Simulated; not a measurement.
# Au2Br6Cs2, LDA with spin-orbit coupling: a self-consistent calculation at fixed positions

Program: an electronic-structure code (development build), plane waves with its own PAW datasets. The cell is a known structure type with other elements put in, at an estimated volume. It was generated, and needn't be a real material.

## Input

Lengths are in Å, energies in eV and positions fractional. Keys for the starting density, mixing and convergence are left out.

```yaml
crystal:
  lattice:
    - [0.0, 7.789245, 0.0]
    - [7.789245, 0.0, 0.0]
    - [3.894623, 3.894623, -5.684908]
  atoms:
    - { symbol: Au, position: [0.0, 0.0, 0.0] }
    - { symbol: Au, position: [0.5, 0.5, 0.0] }
    - { symbol: Br, position: [0.2258, 0.2258, 0.0] }
    - { symbol: Br, position: [0.2258, 0.7742, 0.0] }
    - { symbol: Br, position: [0.7742, 0.7742, 0.0] }
    - { symbol: Br, position: [0.7742, 0.2258, 0.0] }
    - { symbol: Br, position: [0.7139, 0.7139, 0.5722] }
    - { symbol: Br, position: [0.2861, 0.2861, 0.4278] }
    - { symbol: Cs, position: [0.75, 0.25, 0.5] }
    - { symbol: Cs, position: [0.25, 0.75, 0.5] }
kpoints:
  mp_grid: { grid: [3, 3, 3], shift: [0.0, 0.0, 0.0] }
magnetization:
  noncollinear: true
  spin_orbit: true
scf:
  occupations: { method: cold, width: 0.0957 }
hamiltonian:
  pseudopotentials: { kind: paw_fr }
  xc: lda
basis:
  ecutwfc: 420
```

## Result

- Free energy: -52993.7179 eV per cell, -5299.3718 eV per atom (its zero depends on the PAW datasets)
- Energy extrapolated to zero smearing: -52993.7179 eV per cell
- Valence electrons: 98
- k-points at the start of the run: 6
- Spin: spinor wavefunctions, with every site's spin moment under 0.01 μB

Electrons near each atom are the smooth valence density's integral over a sphere (radii in Å: Au 1.40, Br 1.40, Cs 1.40). The spheres may overlap, only waves up to 11 Å⁻¹ are summed, and the values aren't ionic charges.

| Atom | Electrons |
|---|---|
| Au 1 | 17.87 |
| Au 2 | 17.80 |
| Br 3 | 6.05 |
| Br 4 | 6.05 |
| Br 5 | 6.05 |
| Br 6 | 6.05 |
| Br 7 | 6.09 |
| Br 8 | 6.09 |
| Cs 9 | 6.65 |
| Cs 10 | 6.65 |

Long-wave Fourier components of the smooth valence density, as its integral over the cell times exp(-iG·r), in electrons:

| h k l | d, Å | Re | Im |
|---|---|---|---|
| 0 1 0 | 6.426 | 0.84 | 0.00 |
| 0 1 1 | 6.426 | 0.84 | 0.00 |
| 1 0 0 | 6.426 | 0.84 | 0.00 |
| 1 0 1 | 6.426 | 0.84 | 0.00 |
| 0 0 1 | 5.685 | 32.1 | 0.00 |
| 1 -1 0 | 5.508 | 31.3 | 0.00 |
| 1 1 1 | 5.508 | 31.3 | 0.00 |
| 1 1 0 | 3.956 | 30.1 | 0.00 |
| 1 1 2 | 3.956 | 30.1 | 0.00 |
| 1 -1 1 | 3.956 | 30.1 | 0.00 |
| 1 -1 -1 | 3.956 | 30.1 | 0.00 |
| 0 2 1 | 3.895 | 29.4 | 0.00 |
| 2 0 1 | 3.895 | 29.4 | 0.00 |
| 0 1 -1 | 3.408 | 6.48 | 0.00 |

This state isn't known to be the ground state.
